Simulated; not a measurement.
# Fe2In4S8, LDA: a self-consistent calculation at fixed positions

Program: an electronic-structure code (development build), plane waves with its own PAW datasets. The cell is strained, with displaced atoms. It was generated, and needn't be a real material.

## Input

Lengths are in Å, energies in eV and positions fractional. Keys for the starting density, mixing and convergence are left out.

```yaml
crystal:
  lattice:
    - [0.002663, 5.276694, 5.395139]
    - [5.36807, -0.02858, 5.426382]
    - [5.362637, 5.302504, -0.023147]
  atoms:
    - { symbol: Fe, position: [0.039125, 0.977463, 0.005606], spin: 0.0 }
    - { symbol: Fe, position: [0.207254, 0.276031, 0.242898], spin: -3.09 }
    - { symbol: In, position: [0.611241, 0.593123, 0.686792] }
    - { symbol: In, position: [0.167003, 0.640468, 0.585408] }
    - { symbol: In, position: [0.608802, 0.625245, 0.140801] }
    - { symbol: In, position: [0.674669, 0.052725, 0.637132] }
    - { symbol: S, position: [0.363775, 0.364091, 0.406212] }
    - { symbol: S, position: [0.388496, 0.889439, 0.831924] }
    - { symbol: S, position: [0.395145, 0.370583, 0.847237] }
    - { symbol: S, position: [0.880076, 0.441104, 0.860565] }
    - { symbol: S, position: [0.831201, 0.347699, 0.427033] }
    - { symbol: S, position: [0.868335, 0.885676, 0.82041] }
    - { symbol: S, position: [0.362179, 0.86596, 0.393034] }
    - { symbol: S, position: [0.879613, 0.848026, 0.392248] }
kpoints:
  mp_grid: { grid: [3, 3, 3], shift: [0.5, 0.5, 0.5] }
magnetization:
  spin_polarized: true
scf:
  occupations: { method: fermi_dirac }
  lower_state_search: "off"
hamiltonian:
  pseudopotentials: { kind: paw }
  xc: lda
basis:
  ecutwfc: 420
```

## Result

- Free energy: -37625.8215 eV per cell, -2687.5587 eV per atom (its zero depends on the PAW datasets)
- Valence electrons: 132
- Spin: collinear
- Total spin moment of the cell: about -8.0 μB

Electrons near each atom are the smooth valence density's integral over a sphere (radii in Å: Fe 1.40, In 1.40, S 1.32). The spheres may overlap, only waves up to 11 Å⁻¹ are summed, and the values aren't ionic charges. The spin moments are the program's own, from other spheres that don't overlap.

| Atom | Electrons | Spin moment, μB |
|---|---|---|
| Fe 1 | 15.13 | -3.09 |
| Fe 2 | 15.08 | -3.26 |
| In 3 | 11.60 | 0.00 |
| In 4 | 11.71 | -0.01 |
| In 5 | 11.38 | 0.00 |
| In 6 | 12.05 | -0.01 |
| S 7 | 5.25 | -0.10 |
| S 8 | 5.47 | -0.07 |
| S 9 | 5.34 | -0.08 |
| S 10 | 5.32 | -0.07 |
| S 11 | 5.33 | -0.09 |
| S 12 | 5.69 | -0.05 |
| S 13 | 5.36 | -0.07 |
| S 14 | 5.37 | -0.08 |

Long-wave Fourier components of the smooth valence density, as its integral over the cell times exp(-iG·r), in electrons:

| h k l | d, Å | Re | Im |
|---|---|---|---|
| 0 1 0 | 6.217 | -2.10 | 7.65 |
| 0 0 1 | 6.209 | -4.68 | 6.26 |
| 1 1 1 | 6.173 | -5.89 | -6.59 |
| 1 0 0 | 6.169 | 0.16 | -2.06 |
| 1 1 0 | 5.422 | 5.42 | -2.26 |
| 0 1 1 | 5.364 | -4.51 | 2.67 |
| 1 0 1 | 5.304 | -7.96 | -7.13 |
| 1 2 1 | 3.816 | 27.2 | -3.93 |
| 0 1 -1 | 3.811 | 23.6 | -3.23 |
| 1 0 -1 | 3.811 | 25.3 | 4.89 |
| 1 -1 0 | 3.772 | 25.7 | 5.41 |
| 2 1 1 | 3.772 | 23.6 | -1.41 |
| 1 1 2 | 3.771 | 26.2 | 3.73 |
| 1 2 0 | 3.271 | 15.0 | 30.5 |

This state isn't known to be the ground state.
